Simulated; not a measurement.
# S8W2Rh2, r2SCAN: a self-consistent calculation at fixed positions

Program: an electronic-structure code (development build), plane waves with its own PAW datasets. The cell is a known structure type with other elements put in, at an estimated volume. It was generated, and needn't be a real material.

## Input

Lengths are in Å, energies in eV and positions fractional. Keys for the starting density, mixing and convergence are left out.

```yaml
crystal:
  lattice:
    - [5.825969, 0.0, 0.0]
    - [0.0, 7.168475, 0.0]
    - [-0.001089, 0.0, 6.218588]
  atoms:
    - { symbol: S, position: [0.26, 0.38, 0.3] }
    - { symbol: S, position: [0.74, 0.38, 0.2] }
    - { symbol: S, position: [0.74, 0.62, 0.7] }
    - { symbol: S, position: [0.26, 0.62, 0.8] }
    - { symbol: S, position: [0.22, 0.11, 0.96] }
    - { symbol: S, position: [0.78, 0.11, 0.54] }
    - { symbol: S, position: [0.78, 0.89, 0.04] }
    - { symbol: S, position: [0.22, 0.89, 0.46] }
    - { symbol: W, position: [0.0, 0.18, 0.25] }
    - { symbol: W, position: [0.0, 0.82, 0.75] }
    - { symbol: Rh, position: [0.5, 0.653, 0.25] }
    - { symbol: Rh, position: [0.5, 0.347, 0.75] }
kpoints:
  mp_grid: { grid: [3, 3, 3], shift: [0.5, 0.5, 0.0] }
magnetization:
  spin_polarized: false
scf:
  occupations: { method: fermi_dirac, width: 0.0452 }
  lower_state_search: "off"
hamiltonian:
  pseudopotentials: { kind: paw }
  xc: r2scan
basis:
  ecutwfc: 500
```

## Result

- Free energy: -40869.8858 eV per cell, -3405.8238 eV per atom (its zero depends on the PAW datasets)
- Energy extrapolated to zero smearing: -40869.8501 eV per cell
- Valence electrons: 110
- k-points at the start of the run: 10
- Spin: not polarised

Electrons near each atom are the smooth valence density's integral over a sphere (radii in Å: S 1.32, W 1.40, Rh 1.40). The spheres may overlap, only waves up to 11 Å⁻¹ are summed, and the values aren't ionic charges.

| Atom | Electrons |
|---|---|
| S 1 | 5.54 |
| S 2 | 5.54 |
| S 3 | 5.54 |
| S 4 | 5.54 |
| S 5 | 5.37 |
| S 6 | 5.37 |
| S 7 | 5.37 |
| S 8 | 5.37 |
| W 9 | 12.99 |
| W 10 | 12.99 |
| Rh 11 | 15.88 |
| Rh 12 | 15.88 |

Long-wave Fourier components of the smooth valence density, as its integral over the cell times exp(-iG·r), in electrons:

| h k l | d, Å | Re | Im |
|---|---|---|---|
| 0 1 0 | 7.168 | -6.35 | 0.00 |
| 1 0 0 | 5.826 | -4.21 | 0.00 |
| 0 1 1 | 4.697 | -4.50 | 0.00 |
| 0 1 -1 | 4.697 | 4.50 | 0.00 |
| 1 1 0 | 4.521 | 27.2 | 0.00 |
| 1 -1 0 | 4.521 | 27.2 | 0.00 |
| 1 1 -1 | 3.657 | 29.6 | 0.00 |
| 1 -1 -1 | 3.657 | -29.6 | 0.00 |
| 1 1 1 | 3.657 | -40.3 | 0.00 |
| 1 -1 1 | 3.657 | 40.3 | 0.00 |
| 0 2 0 | 3.584 | -16.2 | 0.00 |
| 0 0 2 | 3.109 | -36.0 | 0.00 |
| 0 2 1 | 3.105 | -19.2 | 0.00 |
| 0 2 -1 | 3.105 | 19.2 | 0.00 |

This state isn't known to be the ground state.
